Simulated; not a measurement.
# Zn2Er2, r2SCAN: a self-consistent calculation at fixed positions

Program: an electronic-structure code (development build), plane waves with its own PAW datasets. The cell is a known structure type with other elements put in, then strained and with its atoms displaced. It was generated, and needn't be a real material.

## Input

Lengths are in Å, energies in eV and positions fractional. Keys for the starting density, mixing and convergence are left out.

```yaml
crystal:
  lattice:
    - [4.627647, 0.051813, -0.044937]
    - [0.051813, 4.565351, -0.009562]
    - [-0.036673, -0.007803, 3.701476]
  atoms:
    - { symbol: Zn, position: [0.003136, 0.512429, 0.484042] }
    - { symbol: Zn, position: [0.501683, 0.016595, 0.532339] }
    - { symbol: Er, position: [0.007631, 0.980113, 0.990606] }
    - { symbol: Er, position: [0.514792, 0.492046, 0.969895] }
kpoints:
  mp_grid: { grid: [4, 4, 5], shift: [0.0, 0.0, 0.0] }
magnetization:
  spin_polarized: false
scf:
  occupations: { method: fermi_dirac }
  lower_state_search: standard
hamiltonian:
  pseudopotentials: { kind: paw }
  xc: r2scan
basis:
  ecutwfc: 500
```

## Result

- Free energy: -30845.7527 eV per cell, -7711.4382 eV per atom (its zero depends on the PAW datasets)
- Energy extrapolated to zero smearing: -30845.4259 eV per cell
- Valence electrons: 68
- k-points at the start of the run: 42
- Spin: not polarised

Electrons near each atom are the smooth valence density's integral over a sphere (radii in Å: Zn 1.40, Er 1.40). The spheres may overlap, only waves up to 11 Å⁻¹ are summed, and the values aren't ionic charges.

| Atom | Electrons |
|---|---|
| Zn 1 | 11.44 |
| Zn 2 | 11.45 |
| Er 3 | 20.13 |
| Er 4 | 20.14 |

Long-wave Fourier components of the smooth valence density, as its integral over the cell times exp(-iG·r), in electrons:

| h k l | d, Å | Re | Im |
|---|---|---|---|
| 1 0 0 | 4.626 | 0.06 | 0.72 |
| 0 1 0 | 4.564 | -0.14 | 1.08 |
| 0 0 1 | 3.701 | 13.9 | 5.04 |
| 1 1 0 | 3.286 | 12.9 | 2.43 |
| 1 -1 0 | 3.213 | 12.4 | -6.13 |
| 1 0 -1 | 2.918 | 0.38 | 5.05 |
| 0 1 -1 | 2.880 | 0.01 | 0.59 |
| 0 1 1 | 2.869 | 0.56 | 1.93 |
| 1 0 1 | 2.863 | -0.10 | -3.63 |
| 1 1 -1 | 2.478 | 39.7 | -3.48 |
| 1 -1 -1 | 2.439 | 38.4 | -5.05 |
| 1 1 1 | 2.437 | 39.0 | 1.19 |
| 1 -1 1 | 2.413 | 39.1 | -0.48 |
| 2 0 0 | 2.313 | 37.8 | -3.78 |

This state isn't known to be the ground state.
